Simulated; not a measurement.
# Mn6Rh2, PBE: a self-consistent calculation at fixed positions

Program: an electronic-structure code (development build), plane waves with its own PAW datasets. The cell is strained, with displaced atoms. It was generated, and needn't be a real material.

## Input

Lengths are in Å, energies in eV and positions fractional. Keys for the starting density, mixing and convergence are left out.

```yaml
crystal:
  lattice:
    - [3.76672, -0.025009, -3.747273]
    - [0.000989, 3.737333, 0.025997]
    - [3.756681, 0.026986, 3.737234]
  atoms:
    - { symbol: Mn, position: [0.283549, 0.471965, 0.719411] }
    - { symbol: Mn, position: [0.723595, 0.504455, 0.291257] }
    - { symbol: Mn, position: [0.004621, 0.004394, 0.504995] }
    - { symbol: Mn, position: [0.482393, 0.959615, 0.969802] }
    - { symbol: Mn, position: [0.258456, 0.443208, 0.249471] }
    - { symbol: Mn, position: [0.760309, 0.531978, 0.741662] }
    - { symbol: Rh, position: [0.032306, 0.018078, 0.978629] }
    - { symbol: Rh, position: [0.443066, 0.972864, 0.540747] }
kpoints:
  mp_grid: { grid: [4, 5, 4], shift: [0.0, 0.0, 0.0] }
magnetization:
  spin_polarized: false
scf:
  occupations: { method: fermi_dirac }
  lower_state_search: "off"
hamiltonian:
  pseudopotentials: { kind: paw }
  xc: pbe
basis:
  ecutwfc: 420
```

## Result

- Free energy: -36195.6846 eV per cell, -4524.4606 eV per atom (its zero depends on the PAW datasets)
- Energy extrapolated to zero smearing: -36195.4601 eV per cell
- Valence electrons: 124
- k-points at the start of the run: 42
- Spin: not polarised

Electrons near each atom are the smooth valence density's integral over a sphere (radii in Å: Mn 1.40, Rh 1.40). The spheres may overlap, only waves up to 11 Å⁻¹ are summed, and the values aren't ionic charges.

| Atom | Electrons |
|---|---|
| Mn 1 | 15.28 |
| Mn 2 | 14.50 |
| Mn 3 | 14.85 |
| Mn 4 | 14.91 |
| Mn 5 | 14.78 |
| Mn 6 | 14.72 |
| Rh 7 | 16.38 |
| Rh 8 | 16.86 |

Long-wave Fourier components of the smooth valence density, as the integral over the cell of the density times exp(-iG·r), in electrons:

| h k l | d, Å | Re | Im |
|---|---|---|---|
| 1 0 0 | 5.313 | -4.07 | -9.75 |
| 0 0 1 | 5.299 | -6.42 | 8.70 |
| 1 0 1 | 3.762 | 1.96 | -2.96 |
| 1 0 -1 | 3.742 | 0.45 | 1.68 |
| 0 1 0 | 3.737 | 2.02 | -0.17 |
| 1 -1 0 | 3.070 | 12.0 | -2.86 |
| 0 1 1 | 3.069 | 0.57 | 6.03 |
| 1 1 0 | 3.043 | -2.46 | -13.2 |
| 0 1 -1 | 3.039 | 9.52 | -5.89 |
| 1 -1 -1 | 2.663 | -2.41 | 6.85 |
| 2 0 0 | 2.656 | -1.94 | 7.12 |
| 1 1 1 | 2.652 | 0.44 | -2.85 |
| 1 -1 1 | 2.650 | -0.86 | 0.13 |
| 0 0 2 | 2.649 | -0.34 | 0.90 |

This state isn't known to be the ground state. Spin polarisation was switched off, and a magnetic state may lie much lower.
